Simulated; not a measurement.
# O5Ce5Bi, PBE: a self-consistent calculation at fixed positions

Program: an electronic-structure code (development build), plane waves with its own PAW datasets. The cell is a known structure type with other elements put in, at an estimated volume. It was generated, and needn't be a real material.

## Input

Lengths are in Å, energies in eV and positions fractional. Keys for the starting density, mixing and convergence are left out.

```yaml
crystal:
  lattice:
    - [0.0, 4.998267, 0.0]
    - [6.003222, -2.499133, 0.0]
    - [2.388444, 0.0, -6.748479]
  atoms:
    - { symbol: O, position: [0.501, 0.002, 0.929] }
    - { symbol: O, position: [0.833, 0.666, 0.307] }
    - { symbol: Ce, position: [0.287, 0.574, 0.337] }
    - { symbol: Bi, position: [0.0, 0.0, 0.0] }
    - { symbol: Ce, position: [0.717, 0.434, 0.655] }
    - { symbol: O, position: [0.154, 0.308, 0.664] }
    - { symbol: Ce, position: [0.989, 0.978, 0.457] }
    - { symbol: Ce, position: [0.67, 0.34, 0.148] }
    - { symbol: O, position: [0.849, 0.698, 0.809] }
    - { symbol: O, position: [0.139, 0.278, 0.162] }
    - { symbol: Ce, position: [0.293, 0.586, 0.862] }
kpoints:
  mp_grid: { grid: [4, 3, 3], shift: [0.0, 0.0, 0.0] }
magnetization:
  spin_polarized: false
scf:
  occupations: { method: tetrahedron }
  lower_state_search: "off"
hamiltonian:
  pseudopotentials: { kind: paw }
  xc: pbe
basis:
  ecutwfc: 420
```

## Result

- Free energy: -48118.5249 eV per cell, -4374.4114 eV per atom (its zero depends on the PAW datasets)
- Valence electrons: 105
- k-points at the start of the run: 19
- Spin: not polarised

Electrons near each atom are the smooth valence density's integral over a sphere (radii in Å: O 0.95, Ce 1.40, Bi 1.40). The spheres may overlap, only waves up to 11 Å⁻¹ are summed, and the values aren't ionic charges.

| Atom | Electrons |
|---|---|
| O 1 | 5.50 |
| O 2 | 5.65 |
| Ce 3 | 9.50 |
| Bi 4 | 12.69 |
| Ce 5 | 9.59 |
| O 6 | 5.62 |
| Ce 7 | 9.47 |
| Ce 8 | 9.49 |
| O 9 | 5.66 |
| O 10 | 5.73 |
| Ce 11 | 9.53 |

Long-wave Fourier components of the smooth valence density, as its integral over the cell times exp(-iG·r), in electrons:

| h k l | d, Å | Re | Im |
|---|---|---|---|
| 0 0 1 | 6.748 | 10.3 | -0.76 |
| 0 1 0 | 5.659 | -9.61 | -1.98 |
| 0 1 1 | 5.292 | 7.01 | -4.47 |
| 1 -1 0 | 4.572 | 16.2 | -0.42 |
| 1 0 0 | 4.572 | 16.2 | 0.42 |
| 1 0 1 | 4.047 | -2.91 | -3.86 |
| 1 -1 -1 | 4.047 | -2.91 | 3.86 |
| 0 1 -1 | 3.762 | 12.0 | -1.19 |
| 1 -1 1 | 3.568 | -1.21 | -1.23 |
| 1 0 -1 | 3.568 | -1.21 | 1.22 |
| 0 1 2 | 3.448 | 0.81 | 3.85 |
| 0 0 2 | 3.374 | -1.75 | 4.50 |
| 1 1 1 | 3.071 | 3.20 | -3.72 |
| 1 -2 -1 | 3.071 | 3.21 | 3.72 |

This state isn't known to be the ground state.
